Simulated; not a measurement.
# O3TiCd, a composed functional: a self-consistent calculation at fixed positions

Program: an electronic-structure code (development build), plane waves with its own PAW datasets. The cell is a crystal's, with a point defect. It was generated, and needn't be a real material.

## Input

Lengths are in Å, energies in eV and positions fractional. Keys for the starting density, mixing and convergence are left out.

```yaml
crystal:
  lattice:
    - [3.597462, 0.011801, -0.025031]
    - [0.011801, 3.564275, 0.000142]
    - [-0.025031, 0.000142, 3.660836]
  atoms:
    - { symbol: O, position: [0.0276, 0.98901, 0.048516] }
    - { symbol: Ti, position: [0.518124, 0.473781, 0.462185] }
    - { symbol: O, position: [0.066996, 0.014774, 0.541371] }
    - { symbol: Cd, position: [0.5565, 0.032018, 0.009829] }
    - { symbol: O, position: [0.040534, 0.512214, 0.993885] }
kpoints:
  mp_grid: { grid: [5, 5, 5], shift: [0.5, 0.5, 0.0] }
magnetization:
  spin_polarized: false
scf:
  occupations: { method: fermi_dirac }
  lower_state_search: "off"
hamiltonian:
  pseudopotentials: { kind: paw }
  xc: { exchange: slater, correlation: lda }
basis:
  ecutwfc: 420
```

## Result

- Free energy: -12221.1749 eV per cell, -2444.2350 eV per atom (its zero depends on the PAW datasets)
- Energy extrapolated to zero smearing: -12221.1112 eV per cell
- Valence electrons: 50
- k-points at the start of the run: 63
- Spin: not polarised

Electrons near each atom are the smooth valence density's integral over a sphere (radii in Å: O 0.95, Ti 1.40, Cd 1.40). The spheres may overlap, only waves up to 11 Å⁻¹ are summed, and the values aren't ionic charges.

| Atom | Electrons |
|---|---|
| O 1 | 5.90 |
| Ti 2 | 11.06 |
| O 3 | 5.54 |
| Cd 4 | 20.27 |
| O 5 | 5.54 |

Long-wave Fourier components of the smooth valence density, as the integral over the cell of the density times exp(-iG·r), in electrons:

| h k l | d, Å | Re | Im |
|---|---|---|---|
| 0 0 1 | 3.661 | 11.6 | -2.90 |
| 1 0 0 | 3.597 | -8.56 | 2.10 |
| 0 1 0 | 3.564 | 11.2 | -4.11 |
| 1 0 -1 | 2.584 | -1.75 | 1.23 |
| 0 1 1 | 2.554 | 13.4 | -0.03 |
| 0 1 -1 | 2.554 | 13.9 | -0.91 |
| 1 0 1 | 2.548 | -0.39 | 5.52 |
| 1 1 0 | 2.540 | -0.20 | 5.57 |
| 1 -1 0 | 2.523 | -2.02 | -1.40 |
| 1 1 -1 | 2.096 | -16.5 | 8.08 |
| 1 -1 -1 | 2.087 | -17.2 | 4.51 |
| 1 1 1 | 2.078 | -15.1 | 5.94 |
| 1 -1 1 | 2.068 | -17.4 | 2.80 |
| 0 0 2 | 1.830 | 18.8 | -1.78 |

This state isn't known to be the ground state.
